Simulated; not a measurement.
# Ag2In4, a composed functional: a self-consistent calculation at fixed positions

Program: an electronic-structure code (development build), plane waves with its own PAW datasets. The cell is a known structure type with other elements put in, at an estimated volume, with no exact symmetry. It was generated, and needn't be a real material.

## Input

Lengths are in Å, energies in eV and positions fractional. Keys for the starting density, mixing and convergence are left out.

```yaml
crystal:
  lattice:
    - [0.01600685, -0.00117791, 5.51001221]
    - [3.34863489, -3.33151854, 2.76553787]
    - [3.34129776, 3.34018925, -2.74591797]
  atoms:
    - { symbol: Ag, position: [0.261763, 0.996316, 0.987929] }
    - { symbol: Ag, position: [0.7572, 0.995855, 0.00221] }
    - { symbol: In, position: [0.662261, 0.502486, 0.811858] }
    - { symbol: In, position: [0.181414, 0.171265, 0.523758] }
    - { symbol: In, position: [0.345907, 0.494659, 0.180952] }
    - { symbol: In, position: [0.828772, 0.826343, 0.511931] }
kpoints:
  mp_grid: { grid: [4, 4, 4], shift: [0.0, 0.0, 0.0] }
magnetization:
  spin_polarized: false
scf:
  occupations: { method: fermi_dirac }
  lower_state_search: "off"
hamiltonian:
  pseudopotentials: { kind: paw }
  xc: { exchange: r2scan, correlation: pbesol }
basis:
  ecutwfc: 500
```

## Result

- Free energy: -37707.6236 eV per cell, -6284.6039 eV per atom (its zero depends on the PAW datasets)
- Energy extrapolated to zero smearing: -37707.5715 eV per cell
- Valence electrons: 90
- k-points at the start of the run: 36
- Spin: not polarised

Electrons near each atom are the smooth valence density's integral over a sphere (radii in Å: Ag 1.40, In 1.40). The spheres may overlap, only waves up to 11 Å⁻¹ are summed, and the values aren't ionic charges.

| Atom | Electrons |
|---|---|
| Ag 1 | 18.31 |
| Ag 2 | 18.31 |
| In 3 | 11.49 |
| In 4 | 11.50 |
| In 5 | 11.48 |
| In 6 | 11.49 |

Long-wave Fourier components of the smooth valence density, as its integral over the cell times exp(-iG·r), in electrons:

| h k l | d, Å | Re | Im |
|---|---|---|---|
| 0 0 1 | 4.730 | 19.7 | 3.43 |
| 0 1 0 | 4.718 | 21.0 | 0.67 |
| 1 1 0 | 4.265 | -1.58 | 0.12 |
| 1 1 -1 | 4.249 | -2.27 | 1.48 |
| 1 0 0 | 4.247 | -2.34 | 0.02 |
| 1 0 -1 | 4.241 | -0.43 | -1.08 |
| 0 1 1 | 3.345 | 13.1 | 2.05 |
| 0 1 -1 | 3.335 | 12.7 | -1.08 |
| 2 1 -1 | 2.755 | 4.41 | 2.83 |
| 1 1 1 | 2.636 | 21.9 | -1.04 |
| 1 2 0 | 2.632 | -20.3 | 0.28 |
| 1 0 1 | 2.629 | -17.9 | 0.81 |
| 1 2 -1 | 2.626 | 19.6 | 1.08 |
| 1 0 -2 | 2.625 | 17.4 | 0.67 |

This state isn't known to be the ground state.
